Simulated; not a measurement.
# CoV2B2, HSE06: a self-consistent calculation at fixed positions

Program: an electronic-structure code (development build), plane waves with its own PAW datasets. The cell is a known structure type with other elements put in, at an estimated volume. It was generated, and needn't be a real material.

## Input

Lengths are in Å, energies in eV and positions fractional. Keys for the starting density, mixing and convergence are left out.

```yaml
crystal:
  lattice:
    - [0.0, 0.0, 3.101961]
    - [3.453946, -2.2281, 1.55098]
    - [3.453946, 2.2281, -1.55098]
  atoms:
    - { symbol: Co, position: [0.0, 0.0, 0.0] }
    - { symbol: V, position: [0.5, 0.705, 0.705] }
    - { symbol: V, position: [0.5, 0.295, 0.295] }
    - { symbol: B, position: [0.8, 0.7, 0.3] }
    - { symbol: B, position: [0.2, 0.3, 0.7] }
kpoints:
  mp_grid: { grid: [5, 3, 3], shift: [0, 0, 0] }
magnetization:
  spin_polarized: false
scf:
  occupations: { method: methfessel_paxton, width: 0.1473 }
hamiltonian:
  pseudopotentials: { kind: paw }
  xc: hse06
basis:
  ecutwfc: 420
```

## Result

The hybrid ran on the mesh above. Its free energy and density were then corrected to a 7×5×5 mesh, by adding the change that a PBE run showed between the two meshes.

- Free energy: -11260.5943 eV per cell, -2252.1189 eV per atom (its zero depends on the PAW datasets)
- Valence electrons: 49
- k-points at the start of the run: 16
- Spin: not polarised

Electrons near each atom are the smooth valence density's integral over a sphere (radii in Å: Co 1.39, V 1.40, B 1.15). The spheres may overlap, only waves up to 11 Å⁻¹ are summed, and the values aren't ionic charges.

| Atom | Electrons |
|---|---|
| Co 1 | 17.71 |
| V 2 | 12.55 |
| V 3 | 12.55 |
| B 4 | 3.24 |
| B 5 | 3.24 |

Long-wave Fourier components of the smooth valence density, as its integral over the cell times exp(-iG·r), in electrons:

| h k l | d, Å | Re | Im |
|---|---|---|---|
| 0 1 0 | 3.745 | 7.46 | 0.00 |
| 0 0 1 | 3.745 | 7.46 | 0.00 |
| 0 1 1 | 3.454 | 1.44 | 0.00 |
| 1 0 -1 | 2.830 | 14.2 | 0.00 |
| 1 1 0 | 2.830 | 14.2 | 0.00 |
| 1 0 0 | 2.546 | -2.24 | 0.00 |
| 1 1 -1 | 2.546 | -2.25 | 0.00 |
| 0 1 -1 | 2.228 | 21.9 | 0.00 |
| 1 2 0 | 2.049 | 19.8 | 0.00 |
| 1 1 1 | 2.049 | 19.8 | 0.00 |
| 1 -1 -1 | 2.049 | 19.8 | 0.00 |
| 1 0 -2 | 2.049 | 19.8 | 0.00 |
| 0 2 1 | 2.046 | 18.0 | 0.00 |
| 0 1 2 | 2.046 | 18.0 | 0.00 |

This state isn't known to be the ground state.
